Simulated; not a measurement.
# InO3, r2SCAN: a self-consistent calculation at fixed positions

Program: an electronic-structure code (development build), plane waves with its own PAW datasets. The system is an isolated atom, molecule or cluster in a periodic box.

## Input

Lengths are in Å, energies in eV and positions fractional. Keys for the starting density, mixing and convergence are left out.

```yaml
crystal:
  lattice:
    - [13.592755, 0.0, 0.0]
    - [0.0, 13.333742, 0.0]
    - [0.0, 0.0, 12.623661]
  atoms:
    - { symbol: In, position: [0.464430496, 0.452942404, 0.556986414] }
    - { symbol: O, position: [0.596129814, 0.42879885, 0.538444602] }
    - { symbol: O, position: [0.403870186, 0.411715511, 0.434874513] }
    - { symbol: O, position: [0.451738178, 0.588284489, 0.565125487] }
kpoints:
  mp_grid: { grid: [1, 1, 1], shift: [0.0, 0.0, 0.0] }
magnetization:
  spin_polarized: true
scf:
  occupations: { method: gaussian, width: 0.0242 }
hamiltonian:
  pseudopotentials: { kind: paw }
  xc: r2scan
basis:
  ecutwfc: 500
```

## Result

- Free energy: -7305.2988 eV per cell, -1826.3247 eV per atom (its zero depends on the PAW datasets)
- Energy extrapolated to zero smearing: -7305.2988 eV per cell
- Valence electrons: 31
- k-points at the start of the run: 1
- Spin: collinear
- Total spin moment of the cell: about 3.0 μB

Electrons near each atom are the smooth valence density's integral over a sphere (radii in Å: In 1.40, O 0.95). The spheres may overlap, only waves up to 11 Å⁻¹ are summed, and the values aren't ionic charges. The spin moments are the program's own, from other spheres that don't overlap.

| Atom | Electrons | Spin moment, μB |
|---|---|---|
| In 1 | 12.63 | 0.06 |
| O 2 | 5.45 | 0.83 |
| O 3 | 5.45 | 0.82 |
| O 4 | 5.46 | 0.81 |

Long-wave Fourier components of the smooth valence density, as its integral over the cell times exp(-iG·r), in electrons:

| h k l | d, Å | Re | Im |
|---|---|---|---|
| 1 0 0 | 13.593 | -27.5 | -4.44 |
| 0 1 0 | 13.334 | -27.3 | -6.08 |
| 0 0 1 | 12.624 | -28.3 | 5.55 |
| 1 1 0 | 9.519 | 24.2 | 8.72 |
| 1 -1 0 | 9.519 | 24.4 | -1.18 |
| 1 0 1 | 9.250 | 24.5 | -1.55 |
| 1 0 -1 | 9.250 | 25.7 | 9.22 |
| 0 1 1 | 9.167 | 24.2 | 0.56 |
| 0 1 -1 | 9.167 | 25.7 | 10.7 |
| 1 1 1 | 7.600 | -21.1 | -1.70 |
| 1 1 -1 | 7.600 | -23.2 | -14.0 |
| 1 -1 1 | 7.600 | -22.4 | 5.05 |
| 1 -1 -1 | 7.600 | -22.1 | -2.33 |
| 2 0 0 | 6.796 | 18.7 | 8.04 |

This state isn't known to be the ground state.
